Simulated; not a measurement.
# S2Tl4, a composed functional: a self-consistent calculation at fixed positions

Program: an electronic-structure code (development build), plane waves with its own PAW datasets. The cell matches entry 1537310 of the Crystallography Open Database, at 0.965 times its volume per atom.

## Input

Lengths are in Å, energies in eV and positions fractional. Keys for the starting density, mixing and convergence are left out.

```yaml
crystal:
  lattice:
    - [6.09727662, 0.0, 0.0]
    - [-3.04863831, 5.28039967, 0.0]
    - [0.0, 0.0, 7.96499993]
  atoms:
    - { symbol: S, position: [0.3333, 0.6667, 0.25] }
    - { symbol: S, position: [0.6666, 0.3333, 0.75] }
    - { symbol: Tl, position: [0.0, 0.0, 0.0] }
    - { symbol: Tl, position: [0.0, 0.0, 0.5] }
    - { symbol: Tl, position: [0.6667, 0.3333, 0.25] }
    - { symbol: Tl, position: [0.3334, 0.6667, 0.75] }
kpoints:
  mp_grid: { grid: [4, 4, 3], shift: [0.0, 0.0, 0.5] }
magnetization:
  spin_polarized: false
scf:
  occupations: { method: fermi_dirac }
  lower_state_search: "off"
hamiltonian:
  pseudopotentials: { kind: paw }
  xc: { exchange: { pbe: 0.7, rpw86: 0.3 }, correlation: pbe }
basis:
  ecutwfc: 420
```

## Result

- Free energy: -47688.0234 eV per cell, -7948.0039 eV per atom (its zero depends on the PAW datasets)
- Energy extrapolated to zero smearing: -47688.0162 eV per cell
- Valence electrons: 64
- k-points at the start of the run: 14
- Spin: not polarised

Electrons near each atom are the smooth valence density's integral over a sphere (radii in Å: S 1.32, Tl 1.40). The spheres may overlap, only waves up to 11 Å⁻¹ are summed, and the values aren't ionic charges.

| Atom | Electrons |
|---|---|
| S 1 | 4.98 |
| S 2 | 4.98 |
| Tl 3 | 11.07 |
| Tl 4 | 11.07 |
| Tl 5 | 11.08 |
| Tl 6 | 11.08 |

Long-wave Fourier components of the smooth valence density, as its integral over the cell times exp(-iG·r), in electrons:

| h k l | d, Å | Re | Im |
|---|---|---|---|
| 0 1 0 | 5.280 | 5.26 | 0.00 |
| 1 0 0 | 5.280 | 5.25 | 0.00 |
| 1 -1 0 | 5.280 | 5.25 | 0.00 |
| 0 1 1 | 4.401 | -8.77 | 0.00 |
| 0 1 -1 | 4.401 | 8.77 | 0.00 |
| 1 0 1 | 4.401 | 8.77 | -0.01 |
| 1 0 -1 | 4.401 | -8.77 | 0.01 |
| 1 -1 1 | 4.401 | -8.77 | 0.01 |
| 1 -1 -1 | 4.401 | 8.77 | -0.01 |
| 0 0 2 | 3.982 | -7.76 | 0.00 |
| 0 1 2 | 3.180 | 24.8 | 0.00 |
| 0 1 -2 | 3.180 | 24.8 | 0.00 |
| 1 0 2 | 3.180 | 24.8 | 0.00 |
| 1 0 -2 | 3.180 | 24.8 | 0.00 |

This state isn't known to be the ground state.
